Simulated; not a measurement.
# Ba2Te8Al4, LDA: a self-consistent calculation at fixed positions

Program: an electronic-structure code (development build), plane waves with its own PAW datasets. The cell is a slab in vacuum. It was generated, and needn't be a real material.

## Input

Lengths are in Å, energies in eV and positions fractional. Keys for the starting density, mixing and convergence are left out.

```yaml
crystal:
  lattice:
    - [8.237266, 0.0, 0.0]
    - [-0.014734, -6.725363, 0.0]
    - [0.0, 0.0, 24.09947216]
  atoms:
    - { symbol: Ba, position: [0.240065, 0.012836, 0.40980183] }
    - { symbol: Ba, position: [0.729184, 0.005104, 0.58475495] }
    - { symbol: Te, position: [0.922289, 0.756922, 0.35298652] }
    - { symbol: Te, position: [0.388272, 0.758173, 0.63700676] }
    - { symbol: Te, position: [0.572208, 0.759609, 0.46854879] }
    - { symbol: Te, position: [0.081226, 0.747138, 0.52676777] }
    - { symbol: Te, position: [0.917967, 0.250985, 0.46850292] }
    - { symbol: Te, position: [0.402037, 0.250414, 0.5280161] }
    - { symbol: Te, position: [0.571555, 0.253183, 0.35270482] }
    - { symbol: Te, position: [0.053771, 0.233586, 0.64729518] }
    - { symbol: Al, position: [0.741301, 0.005311, 0.41536175] }
    - { symbol: Al, position: [0.234258, 0.0093, 0.59097002] }
    - { symbol: Al, position: [0.750146, 0.513922, 0.4063297] }
    - { symbol: Al, position: [0.23216, 0.532668, 0.58806772] }
kpoints:
  mp_grid: { grid: [3, 3, 1], shift: [0.0, 0.0, 0.0] }
magnetization:
  spin_polarized: false
scf:
  occupations: { method: fermi_dirac }
  lower_state_search: "off"
hamiltonian:
  pseudopotentials: { kind: paw }
  xc: lda
efield:
  axis: 3
  dipole_correction: true
basis:
  ecutwfc: 420
```

## Result

- Free energy: -68237.3129 eV per cell, -4874.0938 eV per atom (its zero depends on the PAW datasets)
- Energy extrapolated to zero smearing: -68237.3129 eV per cell
- Valence electrons: 160
- k-points at the start of the run: 5
- Spin: not polarised

Electrons near each atom are the smooth valence density's integral over a sphere (radii in Å: Ba 1.40, Te 1.40, Al 1.40). The spheres may overlap, only waves up to 11 Å⁻¹ are summed, and the values aren't ionic charges.

| Atom | Electrons |
|---|---|
| Ba 1 | 7.33 |
| Ba 2 | 7.32 |
| Te 3 | 14.24 |
| Te 4 | 14.44 |
| Te 5 | 14.26 |
| Te 6 | 14.30 |
| Te 7 | 14.24 |
| Te 8 | 14.21 |
| Te 9 | 14.21 |
| Te 10 | 14.21 |
| Al 11 | 2.19 |
| Al 12 | 2.35 |
| Al 13 | 2.09 |
| Al 14 | 2.33 |

Long-wave Fourier components of the smooth valence density, as its integral over the cell times exp(-iG·r), in electrons:

| h k l | d, Å | Re | Im |
|---|---|---|---|
| 0 0 1 | 24.099 | -128 | -1.71 |
| 0 0 2 | 12.050 | 55.4 | 1.34 |
| 1 0 0 | 8.237 | 2.66 | -3.11 |
| 0 0 3 | 8.033 | 5.75 | 0.62 |
| 1 0 1 | 7.795 | 22.6 | 5.50 |
| 1 0 -1 | 7.795 | -24.8 | 0.53 |
| 1 0 2 | 6.800 | -32.2 | -4.35 |
| 1 0 -2 | 6.800 | 28.8 | -0.58 |
| 0 1 0 | 6.725 | 18.3 | -0.48 |
| 0 1 1 | 6.478 | -14.5 | 0.85 |
| 0 1 -1 | 6.478 | -15.2 | -1.54 |
| 0 0 4 | 6.025 | -20.5 | -1.65 |
| 0 1 2 | 5.873 | 7.23 | 0.31 |
| 0 1 -2 | 5.873 | 5.86 | 2.93 |

This state isn't known to be the ground state.
